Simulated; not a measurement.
# SnMn3C, PBE: a self-consistent calculation at fixed positions

Program: an electronic-structure code (development build), plane waves with its own PAW datasets. The cell is a known structure type with other elements put in, at an estimated volume. It was generated, and needn't be a real material.

## Input

Lengths are in Å, energies in eV and positions fractional. Keys for the starting density, mixing and convergence are left out.

```yaml
crystal:
  lattice:
    - [4.092187, 0.0, 0.0]
    - [0.0, 4.092187, 0.0]
    - [0.0, 0.0, 4.092187]
  atoms:
    - { symbol: Sn, position: [0.0, 0.0, 0.0] }
    - { symbol: Mn, position: [0.0, 0.5, 0.5] }
    - { symbol: Mn, position: [0.5, 0.0, 0.5] }
    - { symbol: Mn, position: [0.5, 0.5, 0.0] }
    - { symbol: C, position: [0.5, 0.5, 0.5] }
kpoints:
  mp_grid: { grid: [5, 5, 5], shift: [0.0, 0.0, 0.0] }
magnetization:
  spin_polarized: false
scf:
  occupations: { method: fermi_dirac }
  lower_state_search: "off"
hamiltonian:
  pseudopotentials: { kind: paw }
  xc: pbe
basis:
  ecutwfc: 420
```

## Result

- Free energy: -17970.4622 eV per cell, -3594.0924 eV per atom (its zero depends on the PAW datasets)
- Energy extrapolated to zero smearing: -17970.2909 eV per cell
- Valence electrons: 63
- k-points at the start of the run: 10
- Spin: not polarised

Electrons near each atom are the smooth valence density's integral over a sphere (radii in Å: Sn 1.40, Mn 1.40, C 1.06). The spheres may overlap, only waves up to 11 Å⁻¹ are summed, and the values aren't ionic charges.

| Atom | Electrons |
|---|---|
| Sn 1 | 12.28 |
| Mn 2 | 14.69 |
| Mn 3 | 14.69 |
| Mn 4 | 14.69 |
| C 5 | 3.94 |

Long-wave Fourier components of the smooth valence density, as its integral over the cell times exp(-iG·r), in electrons:

| h k l | d, Å | Re | Im |
|---|---|---|---|
| 0 0 1 | 4.092 | -5.00 | 0.00 |
| 0 1 0 | 4.092 | -5.00 | 0.00 |
| 1 0 0 | 4.092 | -5.00 | 0.00 |
| 0 1 1 | 2.894 | -0.06 | 0.00 |
| 0 1 -1 | 2.894 | -0.06 | 0.00 |
| 1 0 1 | 2.894 | -0.06 | 0.00 |
| 1 0 -1 | 2.894 | -0.06 | 0.00 |
| 1 1 0 | 2.894 | -0.06 | 0.00 |
| 1 -1 0 | 2.894 | -0.06 | 0.00 |
| 1 1 1 | 2.363 | 30.9 | 0.00 |
| 1 1 -1 | 2.363 | 30.9 | 0.00 |
| 1 -1 1 | 2.363 | 30.9 | 0.00 |
| 1 -1 -1 | 2.363 | 30.9 | 0.00 |
| 0 0 2 | 2.046 | 29.5 | 0.00 |

This state isn't known to be the ground state.
